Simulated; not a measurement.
# Ni2Zr2O8, a composed functional +U: a self-consistent calculation at fixed positions

Program: an electronic-structure code (development build), plane waves with its own PAW datasets. The cell is a known structure type with other elements put in, at an estimated volume. It was generated, and needn't be a real material.

## Input

Lengths are in Å, energies in eV and positions fractional. Keys for the starting density, mixing and convergence are left out.

```yaml
crystal:
  lattice:
    - [-3.196143, 3.358186, 3.245669]
    - [3.196143, -3.358186, 3.245669]
    - [3.196143, 3.358186, -3.245669]
  atoms:
    - { symbol: Ni, position: [0.5, 0.5, 0.0] }
    - { symbol: Ni, position: [0.0, 0.5, 0.5] }
    - { symbol: Zr, position: [0.27, 0.02, 0.25] }
    - { symbol: Zr, position: [0.73, 0.98, 0.75] }
    - { symbol: O, position: [0.272, 0.315, 0.543] }
    - { symbol: O, position: [0.272, 0.729, 0.957] }
    - { symbol: O, position: [0.728, 0.271, 0.043] }
    - { symbol: O, position: [0.728, 0.685, 0.457] }
    - { symbol: O, position: [0.181, 0.195, 0.986] }
    - { symbol: O, position: [0.709, 0.195, 0.514] }
    - { symbol: O, position: [0.819, 0.805, 0.014] }
    - { symbol: O, position: [0.291, 0.805, 0.486] }
kpoints:
  mp_grid: { grid: [4, 4, 4], shift: [0.0, 0.0, 0.0] }
magnetization:
  spin_polarized: false
scf:
  occupations: { method: fermi_dirac, width: 0.0996 }
  lower_state_search: "off"
hamiltonian:
  pseudopotentials: { kind: paw }
  xc: { exchange: { slater: 0.55, b88: 0.45 }, correlation: pbe }
  hubbard:
    projectors: all-electron-ortho-atomic
    sites: [{ species: Ni, l: d, u_eff: 6.04 }]
basis:
  ecutwfc: 420
```

## Result

- Free energy: -24242.2513 eV per cell, -2020.1876 eV per atom (its zero depends on the PAW datasets)
- Energy extrapolated to zero smearing: -24242.1453 eV per cell
- Valence electrons: 108
- k-points at the start of the run: 18
- Spin: not polarised

Electrons near each atom are the smooth valence density's integral over a sphere (radii in Å: Ni 1.38, Zr 1.40, O 0.95). The spheres may overlap, only waves up to 11 Å⁻¹ are summed, and the values aren't ionic charges.

| Atom | Electrons |
|---|---|
| Ni 1 | 17.52 |
| Ni 2 | 17.52 |
| Zr 3 | 10.98 |
| Zr 4 | 10.98 |
| O 5 | 5.59 |
| O 6 | 5.59 |
| O 7 | 5.59 |
| O 8 | 5.59 |
| O 9 | 5.62 |
| O 10 | 5.62 |
| O 11 | 5.62 |
| O 12 | 5.62 |

Eigenvalues of the Hubbard occupation matrices (for one spin):

- Ni 1 3d: 0.49 0.68 0.99 0.99 1.00
- Ni 2 3d: 0.49 0.68 0.99 0.99 1.00

Long-wave Fourier components of the smooth valence density, as its integral over the cell times exp(-iG·r), in electrons:

| h k l | d, Å | Re | Im |
|---|---|---|---|
| 0 1 -1 | 4.668 | 3.24 | 0.00 |
| 1 0 0 | 4.668 | -3.24 | 0.00 |
| 0 1 0 | 4.555 | -12.8 | 0.00 |
| 1 0 -1 | 4.555 | -12.8 | 0.00 |
| 1 -1 1 | 3.358 | 14.8 | 0.00 |
| 1 1 -1 | 3.246 | 43.3 | 0.00 |
| 1 -1 -1 | 3.196 | 42.5 | 0.00 |
| 0 1 -2 | 2.703 | -26.0 | 0.00 |
| 1 0 1 | 2.703 | -26.0 | 0.00 |
| 1 -2 1 | 2.703 | -26.0 | 0.00 |
| 2 -1 0 | 2.703 | -26.0 | 0.00 |
| 0 2 -1 | 2.658 | 0.47 | 0.00 |
| 1 1 0 | 2.658 | -0.47 | 0.00 |
| 1 1 -2 | 2.658 | 0.47 | 0.00 |

This state isn't known to be the ground state.
